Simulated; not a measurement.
# Ba2Cd2Sb2F2, PBE: a self-consistent calculation at fixed positions

Program: an electronic-structure code (development build), plane waves with its own PAW datasets. The cell matches entry 7026685 of the Crystallography Open Database, at 1.042 times its volume per atom.

## Input

Lengths are in Å, energies in eV and positions fractional. Keys for the starting density, mixing and convergence are left out.

```yaml
crystal:
  lattice:
    - [4.642009, 0.0, 0.0]
    - [0.0, 4.642009, 0.0]
    - [0.0, 0.0, 9.873596]
  atoms:
    - { symbol: Ba, position: [0.25, 0.25, 0.35865] }
    - { symbol: Ba, position: [0.75, 0.75, 0.64135] }
    - { symbol: Cd, position: [0.25, 0.75, 0.0] }
    - { symbol: Cd, position: [0.75, 0.25, 0.0] }
    - { symbol: Sb, position: [0.25, 0.25, 0.81486] }
    - { symbol: Sb, position: [0.75, 0.75, 0.18514] }
    - { symbol: F, position: [0.25, 0.75, 0.5] }
    - { symbol: F, position: [0.75, 0.25, 0.5] }
kpoints:
  mp_grid: { grid: [4, 4, 2], shift: [0.5, 0.5, 0.0] }
magnetization:
  spin_polarized: false
scf:
  occupations: { method: fermi_dirac }
  lower_state_search: "off"
hamiltonian:
  pseudopotentials: { kind: paw }
  xc: pbe
basis:
  ecutwfc: 420
```

## Result

- Free energy: -43002.7940 eV per cell, -5375.3492 eV per atom (its zero depends on the PAW datasets)
- Energy extrapolated to zero smearing: -43002.7939 eV per cell
- Valence electrons: 104
- k-points at the start of the run: 6
- Spin: not polarised

Electrons near each atom are the smooth valence density's integral over a sphere (radii in Å: Ba 1.40, Cd 1.40, Sb 1.40, F 0.96). The spheres may overlap, only waves up to 11 Å⁻¹ are summed, and the values aren't ionic charges.

| Atom | Electrons |
|---|---|
| Ba 1 | 7.33 |
| Ba 2 | 7.33 |
| Cd 3 | 18.70 |
| Cd 4 | 18.70 |
| Sb 5 | 13.17 |
| Sb 6 | 13.17 |
| F 7 | 6.69 |
| F 8 | 6.69 |

Long-wave Fourier components of the smooth valence density, as its integral over the cell times exp(-iG·r), in electrons:

| h k l | d, Å | Re | Im |
|---|---|---|---|
| 0 0 1 | 9.874 | 24.7 | 0.00 |
| 0 0 2 | 4.937 | 27.6 | 0.00 |
| 0 1 1 | 4.201 | 12.2 | 0.00 |
| 0 1 -1 | 4.201 | -12.2 | 0.00 |
| 1 0 1 | 4.201 | 12.2 | 0.00 |
| 1 0 -1 | 4.201 | -12.2 | 0.00 |
| 0 1 2 | 3.382 | 22.4 | 0.00 |
| 0 1 -2 | 3.382 | -22.4 | 0.00 |
| 1 0 2 | 3.382 | 22.4 | 0.00 |
| 1 0 -2 | 3.382 | -22.4 | 0.00 |
| 0 0 3 | 3.291 | 6.04 | 0.00 |
| 1 1 0 | 3.282 | 13.0 | 0.00 |
| 1 -1 0 | 3.282 | -13.0 | 0.00 |
| 1 1 1 | 3.115 | 13.7 | 0.00 |

This state isn't known to be the ground state.
